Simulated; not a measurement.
# Ce4Pd4Pb2, PBE: a self-consistent calculation at fixed positions

Program: an electronic-structure code (development build), plane waves with its own PAW datasets. The cell is strained, with displaced atoms. It was generated, and needn't be a real material.

## Input

Lengths are in Å, energies in eV and positions fractional. Keys for the starting density, mixing and convergence are left out.

```yaml
crystal:
  lattice:
    - [7.873287, -0.028806, -0.010488]
    - [-0.028806, 7.804416, 0.003076]
    - [-0.005126, 0.001503, 3.863031]
  atoms:
    - { symbol: Ce, position: [0.15456, 0.68301, 0.449482] }
    - { symbol: Ce, position: [0.329472, 0.162188, 0.460563] }
    - { symbol: Ce, position: [0.840428, 0.331981, 0.504923] }
    - { symbol: Ce, position: [0.675821, 0.833264, 0.489698] }
    - { symbol: Pd, position: [0.376674, 0.873506, 0.980078] }
    - { symbol: Pd, position: [0.128035, 0.375131, 0.005744] }
    - { symbol: Pd, position: [0.631977, 0.124675, 0.967776] }
    - { symbol: Pd, position: [0.890655, 0.636651, 0.000372] }
    - { symbol: Pb, position: [0.973838, 0.997777, 0.983207] }
    - { symbol: Pb, position: [0.47755, 0.494627, 0.98208] }
kpoints:
  mp_grid: { grid: [3, 3, 5], shift: [0.0, 0.0, 0.5] }
magnetization:
  spin_polarized: true
scf:
  occupations: { method: fermi_dirac }
hamiltonian:
  pseudopotentials: { kind: paw }
  xc: pbe
basis:
  ecutwfc: 420
```

## Result

- Free energy: -78013.7302 eV per cell, -7801.3730 eV per atom (its zero depends on the PAW datasets)
- Energy extrapolated to zero smearing: -78013.3246 eV per cell
- Valence electrons: 148
- k-points at the start of the run: 23
- Spin: collinear
- Total spin moment of the cell: about 2.6 μB

Electrons near each atom are the smooth valence density's integral over a sphere (radii in Å: Ce 1.40, Pd 1.40, Pb 1.40). The spheres may overlap, only waves up to 11 Å⁻¹ are summed, and the values aren't ionic charges. The spin moments are the program's own, from other spheres that don't overlap.

| Atom | Electrons | Spin moment, μB |
|---|---|---|
| Ce 1 | 9.42 | 0.52 |
| Ce 2 | 9.36 | 0.59 |
| Ce 3 | 9.36 | 0.60 |
| Ce 4 | 9.38 | 0.60 |
| Pd 5 | 17.36 | -0.02 |
| Pd 6 | 17.38 | -0.01 |
| Pd 7 | 17.38 | -0.01 |
| Pd 8 | 17.43 | -0.01 |
| Pb 9 | 12.16 | 0.00 |
| Pb 10 | 12.08 | 0.00 |

Long-wave Fourier components of the smooth valence density, as its integral over the cell times exp(-iG·r), in electrons:

| h k l | d, Å | Re | Im |
|---|---|---|---|
| 1 0 0 | 7.873 | 3.04 | -0.19 |
| 0 1 0 | 7.804 | 2.07 | 1.31 |
| 1 -1 0 | 5.563 | -17.2 | 2.60 |
| 1 1 0 | 5.522 | -17.0 | 6.77 |
| 2 0 0 | 3.937 | 6.69 | 5.59 |
| 0 2 0 | 3.902 | 2.70 | 1.61 |
| 0 0 1 | 3.863 | 47.9 | 2.14 |
| 2 -1 0 | 3.525 | 16.2 | -1.96 |
| 1 -2 0 | 3.506 | -22.2 | 0.89 |
| 2 1 0 | 3.504 | -23.0 | 4.03 |
| 1 2 0 | 3.486 | 17.0 | -1.74 |
| 1 0 -1 | 3.472 | 3.95 | 2.29 |
| 1 0 1 | 3.464 | -3.37 | -4.53 |
| 0 1 1 | 3.463 | 0.98 | 3.50 |

This state isn't known to be the ground state. An open f shell has many self-consistent states, and a run often ends in a higher one.
